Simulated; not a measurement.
# HgSnCu2S4, PBE: a self-consistent calculation at fixed positions

Program: an electronic-structure code (development build), plane waves with its own PAW datasets. The cell is strained, with displaced atoms. It was generated, and needn't be a real material.

## Input

Lengths are in Å, energies in eV and positions fractional. Keys for the starting density, mixing and convergence are left out.

```yaml
crystal:
  lattice:
    - [0.128299, 5.752153, 0.036941]
    - [5.58807, 0.128299, -0.0595]
    - [2.916087, 2.904277, -5.549996]
  atoms:
    - { symbol: Hg, position: [0.97494, 0.040884, 0.999471] }
    - { symbol: Sn, position: [0.491536, 0.475652, 0.014428] }
    - { symbol: Cu, position: [0.245462, 0.777191, 0.454165] }
    - { symbol: Cu, position: [0.733496, 0.222963, 0.530618] }
    - { symbol: S, position: [0.605916, 0.600015, 0.261408] }
    - { symbol: S, position: [0.420049, 0.911327, 0.67417] }
    - { symbol: S, position: [0.092978, 0.057, 0.315908] }
    - { symbol: S, position: [0.911668, 0.422837, 0.708585] }
kpoints:
  mp_grid: { grid: [4, 4, 3], shift: [0.0, 0.5, 0.0] }
magnetization:
  spin_polarized: false
scf:
  occupations: { method: fermi_dirac }
  lower_state_search: "off"
hamiltonian:
  pseudopotentials: { kind: paw }
  xc: pbe
basis:
  ecutwfc: 420
```

## Result

- Free energy: -36696.7845 eV per cell, -4587.0981 eV per atom (its zero depends on the PAW datasets)
- Energy extrapolated to zero smearing: -36696.7668 eV per cell
- Valence electrons: 96
- k-points at the start of the run: 24
- Spin: not polarised

Electrons near each atom are the smooth valence density's integral over a sphere (radii in Å: Hg 1.40, Sn 1.40, Cu 1.40, S 1.32). The spheres may overlap, only waves up to 11 Å⁻¹ are summed, and the values aren't ionic charges.

| Atom | Electrons |
|---|---|
| Hg 1 | 18.61 |
| Sn 2 | 12.14 |
| Cu 3 | 19.24 |
| Cu 4 | 18.63 |
| S 5 | 5.35 |
| S 6 | 5.33 |
| S 7 | 5.83 |
| S 8 | 5.45 |

Long-wave Fourier components of the smooth valence density, as its integral over the cell times exp(-iG·r), in electrons:

| h k l | d, Å | Re | Im |
|---|---|---|---|
| 0 0 1 | 5.537 | -10.8 | -2.82 |
| 1 0 0 | 5.130 | 4.16 | 2.44 |
| 1 0 1 | 5.073 | -1.73 | 3.72 |
| 0 1 1 | 5.029 | 6.33 | -5.46 |
| 0 1 0 | 4.943 | 11.3 | -4.52 |
| 1 1 1 | 4.099 | -7.19 | -6.78 |
| 1 -1 0 | 3.917 | -8.50 | 1.88 |
| 1 1 2 | 3.304 | 49.8 | 15.5 |
| 1 1 0 | 3.285 | 50.9 | -8.24 |
| 1 -1 -1 | 3.235 | 51.9 | 17.1 |
| 1 -1 1 | 3.161 | 47.8 | -3.54 |
| 1 0 -1 | 3.126 | 12.3 | 1.47 |
| 0 1 2 | 3.110 | -2.57 | -3.64 |
| 1 0 2 | 3.087 | 17.4 | 6.29 |

This state isn't known to be the ground state.
